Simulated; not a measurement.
# O6MoBa2NdF, PBE: a self-consistent calculation at fixed positions

Program: an electronic-structure code (development build), plane waves with its own PAW datasets. The cell is a crystal's, with a point defect. It was generated, and needn't be a real material.

## Input

Lengths are in Å, energies in eV and positions fractional. Keys for the starting density, mixing and convergence are left out.

```yaml
crystal:
  lattice:
    - [-0.004828, 4.355449, 4.351835]
    - [4.297542, 0.0032, 4.343807]
    - [4.330992, 4.380871, -0.03025]
  atoms:
    - { symbol: O, position: [0.703434, 0.275707, 0.294913] }
    - { symbol: O, position: [0.279772, 0.721451, 0.283465] }
    - { symbol: O, position: [0.281713, 0.716627, 0.725408] }
    - { symbol: O, position: [0.719495, 0.289808, 0.721175] }
    - { symbol: O, position: [0.295971, 0.263931, 0.727962] }
    - { symbol: O, position: [0.706813, 0.731045, 0.29124] }
    - { symbol: Mo, position: [0.493781, 0.499207, 0.498827] }
    - { symbol: Ba, position: [0.254377, 0.237753, 0.254508] }
    - { symbol: Ba, position: [0.744236, 0.756715, 0.760209] }
    - { symbol: Nd, position: [0.009132, 0.983451, 0.997071] }
    - { symbol: F, position: [0.795451, 0.41258, 0.184088] }
kpoints:
  mp_grid: { grid: [4, 4, 4], shift: [0.0, 0.5, 0.0] }
magnetization:
  spin_polarized: false
scf:
  occupations: { method: fermi_dirac }
  lower_state_search: "off"
hamiltonian:
  pseudopotentials: { kind: paw }
  xc: pbe
basis:
  ecutwfc: 420
```

## Result

- Free energy: -28392.8137 eV per cell, -2581.1649 eV per atom (its zero depends on the PAW datasets)
- Energy extrapolated to zero smearing: -28392.4680 eV per cell
- Valence electrons: 91
- k-points at the start of the run: 32
- Spin: not polarised

Electrons near each atom are the smooth valence density's integral over a sphere (radii in Å: O 0.95, Mo 1.40, Ba 1.40, Nd 1.40, F 0.96). The spheres may overlap, only waves up to 11 Å⁻¹ are summed, and the values aren't ionic charges.

| Atom | Electrons |
|---|---|
| O 1 | 7.49 |
| O 2 | 5.71 |
| O 3 | 5.70 |
| O 4 | 5.66 |
| O 5 | 5.70 |
| O 6 | 5.71 |
| Mo 7 | 14.32 |
| Ba 8 | 7.35 |
| Ba 9 | 7.37 |
| Nd 10 | 11.66 |
| F 11 | 8.12 |

Long-wave Fourier components of the smooth valence density, as its integral over the cell times exp(-iG·r), in electrons:

| h k l | d, Å | Re | Im |
|---|---|---|---|
| 0 0 1 | 5.056 | -4.58 | -5.02 |
| 1 0 0 | 5.016 | -7.09 | 4.66 |
| 1 1 1 | 5.009 | -11.6 | -3.29 |
| 0 1 0 | 5.004 | -10.6 | -1.95 |
| 1 0 1 | 4.366 | 25.3 | 0.54 |
| 1 1 0 | 4.363 | 20.9 | -4.76 |
| 0 1 1 | 4.316 | 15.0 | 4.29 |
| 0 1 -1 | 3.094 | 14.3 | -3.82 |
| 1 0 -1 | 3.082 | 10.7 | 2.30 |
| 1 1 2 | 3.080 | 9.23 | 2.85 |
| 2 1 1 | 3.079 | 15.8 | -2.83 |
| 1 -1 0 | 3.060 | 10.0 | -5.10 |
| 1 2 1 | 3.055 | 15.1 | 5.63 |
| 1 0 2 | 2.641 | 3.46 | -4.44 |

This state isn't known to be the ground state.
